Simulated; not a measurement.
# Co2Ta2O8, a composed functional +U: a self-consistent calculation at fixed positions

Program: an electronic-structure code (development build), plane waves with its own PAW datasets. The cell is a known structure type with other elements put in, then strained and with its atoms displaced. It was generated, and needn't be a real material.

## Input

Lengths are in Å, energies in eV and positions fractional. Keys for the starting density, mixing and convergence are left out.

```yaml
crystal:
  lattice:
    - [0.003861, 3.865425, 0.001582]
    - [6.232921, -1.926466, 0.000838]
    - [2.022673, -0.000591, -6.40431]
  atoms:
    - { symbol: Co, position: [0.201861, 0.389481, 0.200868] }
    - { symbol: Co, position: [0.804593, 0.617148, 0.799215] }
    - { symbol: Ta, position: [0.096961, 0.191489, 0.781458] }
    - { symbol: Ta, position: [0.919692, 0.791148, 0.22115] }
    - { symbol: O, position: [0.265216, 0.526521, 0.853821] }
    - { symbol: O, position: [0.738376, 0.473815, 0.134192] }
    - { symbol: O, position: [0.369128, 0.717784, 0.198995] }
    - { symbol: O, position: [0.623053, 0.291616, 0.797569] }
    - { symbol: O, position: [0.086709, 0.133885, 0.107991] }
    - { symbol: O, position: [0.95371, 0.891138, 0.868189] }
    - { symbol: O, position: [0.102659, 0.273749, 0.487543] }
    - { symbol: O, position: [0.890878, 0.732195, 0.497236] }
kpoints:
  mp_grid: { grid: [5, 3, 3], shift: [0.0, 0.5, 0.0] }
magnetization:
  spin_polarized: false
scf:
  occupations: { method: fermi_dirac }
  lower_state_search: "off"
hamiltonian:
  pseudopotentials: { kind: paw }
  xc: { exchange: r2scan, correlation: pbe }
  hubbard: { projectors: atomic, sites: [{ species: Co, l: d, u_eff: 5.19 }] }
basis:
  ecutwfc: 500
```

## Result

- Free energy: -34695.0960 eV per cell, -2891.2580 eV per atom (its zero depends on the PAW datasets)
- Energy extrapolated to zero smearing: -34695.0960 eV per cell
- Valence electrons: 108
- k-points at the start of the run: 23
- Spin: not polarised

Electrons near each atom are the smooth valence density's integral over a sphere (radii in Å: Co 1.39, Ta 1.40, O 0.95). The spheres may overlap, only waves up to 11 Å⁻¹ are summed, and the values aren't ionic charges.

| Atom | Electrons |
|---|---|
| Co 1 | 17.07 |
| Co 2 | 16.90 |
| Ta 3 | 11.94 |
| Ta 4 | 11.78 |
| O 5 | 5.67 |
| O 6 | 5.69 |
| O 7 | 5.84 |
| O 8 | 5.80 |
| O 9 | 5.81 |
| O 10 | 5.93 |
| O 11 | 5.76 |
| O 12 | 5.81 |

Eigenvalues of the Hubbard occupation matrices (for one spin):

- Co 1 3d: 0.37 0.38 0.99 1.00 1.00
- Co 2 3d: 0.34 0.41 0.99 1.00 1.00

Long-wave Fourier components of the smooth valence density, as its integral over the cell times exp(-iG·r), in electrons:

| h k l | d, Å | Re | Im |
|---|---|---|---|
| 0 0 1 | 6.405 | 21.0 | 0.36 |
| 0 1 0 | 5.946 | -23.9 | 0.22 |
| 0 1 1 | 5.209 | -3.35 | 0.96 |
| 0 1 -1 | 3.822 | -6.70 | -2.10 |
| 1 0 0 | 3.678 | 30.8 | -2.09 |
| 1 -1 0 | 3.674 | 30.4 | -1.75 |
| 1 0 1 | 3.325 | -17.0 | -1.01 |
| 1 -1 -1 | 3.324 | -12.0 | -2.37 |
| 0 1 2 | 3.258 | 7.52 | -0.64 |
| 0 0 2 | 3.202 | -32.7 | 0.93 |
| 0 2 1 | 3.073 | 34.4 | 0.67 |
| 1 0 -1 | 3.070 | 18.4 | -1.40 |
| 1 -1 1 | 3.065 | 20.8 | 0.76 |
| 0 2 0 | 2.973 | -14.7 | -0.60 |

This state isn't known to be the ground state.
